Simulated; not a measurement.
# YRu2Si2, a composed functional: a self-consistent calculation at fixed positions

Program: an electronic-structure code (development build), plane waves with its own PAW datasets. The cell is a known structure type with other elements put in, then strained and with its atoms displaced. It was generated, and needn't be a real material.

## Input

Lengths are in Å, energies in eV and positions fractional. Keys for the starting density, mixing and convergence are left out.

```yaml
crystal:
  lattice:
    - [-0.018209, 4.232181, 0.052764]
    - [4.223158, -0.018209, -0.006815]
    - [2.11046, 2.045164, -4.924943]
  atoms:
    - { symbol: "Y", position: [0.013328, 0.009068, 0.023943] }
    - { symbol: Ru, position: [0.720528, 0.24838, 0.501258] }
    - { symbol: Ru, position: [0.261627, 0.7818, 0.490446] }
    - { symbol: Si, position: [0.367694, 0.337509, 0.246062] }
    - { symbol: Si, position: [0.6105, 0.642448, 0.729606] }
kpoints:
  mp_grid: { grid: [5, 5, 4], shift: [0.5, 0.0, 0.5] }
magnetization:
  spin_polarized: false
scf:
  occupations: { method: fermi_dirac, width: 0.0423 }
  lower_state_search: "off"
hamiltonian:
  pseudopotentials: { kind: paw }
  xc: { exchange: slater, correlation: none }
basis:
  ecutwfc: 420
```

## Result

- Free energy: -16101.8432 eV per cell, -3220.3686 eV per atom (its zero depends on the PAW datasets)
- Energy extrapolated to zero smearing: -16101.8352 eV per cell
- Valence electrons: 51
- k-points at the start of the run: 50
- Spin: not polarised

Electrons near each atom are the smooth valence density's integral over a sphere (radii in Å: Y 1.40, Ru 1.40, Si 1.40). The spheres may overlap, only waves up to 11 Å⁻¹ are summed, and the values aren't ionic charges.

| Atom | Electrons |
|---|---|
| Y 1 | 8.81 |
| Ru 2 | 15.32 |
| Ru 3 | 15.41 |
| Si 4 | 3.91 |
| Si 5 | 3.85 |

Long-wave Fourier components of the smooth valence density, as its integral over the cell times exp(-iG·r), in electrons:

| h k l | d, Å | Re | Im |
|---|---|---|---|
| 0 0 1 | 4.947 | -18.7 | -1.92 |
| 1 0 0 | 3.926 | 0.96 | -0.95 |
| 0 1 1 | 3.888 | 1.99 | -1.70 |
| 0 1 0 | 3.880 | 7.06 | -0.76 |
| 1 0 1 | 3.856 | 6.34 | -1.73 |
| 1 -1 0 | 3.002 | -11.8 | -3.06 |
| 1 1 1 | 2.976 | -11.8 | -0.77 |
| 1 0 -1 | 2.633 | 8.16 | 0.38 |
| 0 1 2 | 2.603 | 5.52 | -1.33 |
| 0 1 -1 | 2.595 | 3.09 | 0.69 |
| 1 -1 -1 | 2.589 | 20.8 | 2.57 |
| 1 0 2 | 2.570 | 3.89 | -1.49 |
| 1 1 0 | 2.568 | 19.8 | -1.29 |
| 1 -1 1 | 2.544 | 19.6 | 2.11 |

This state isn't known to be the ground state.
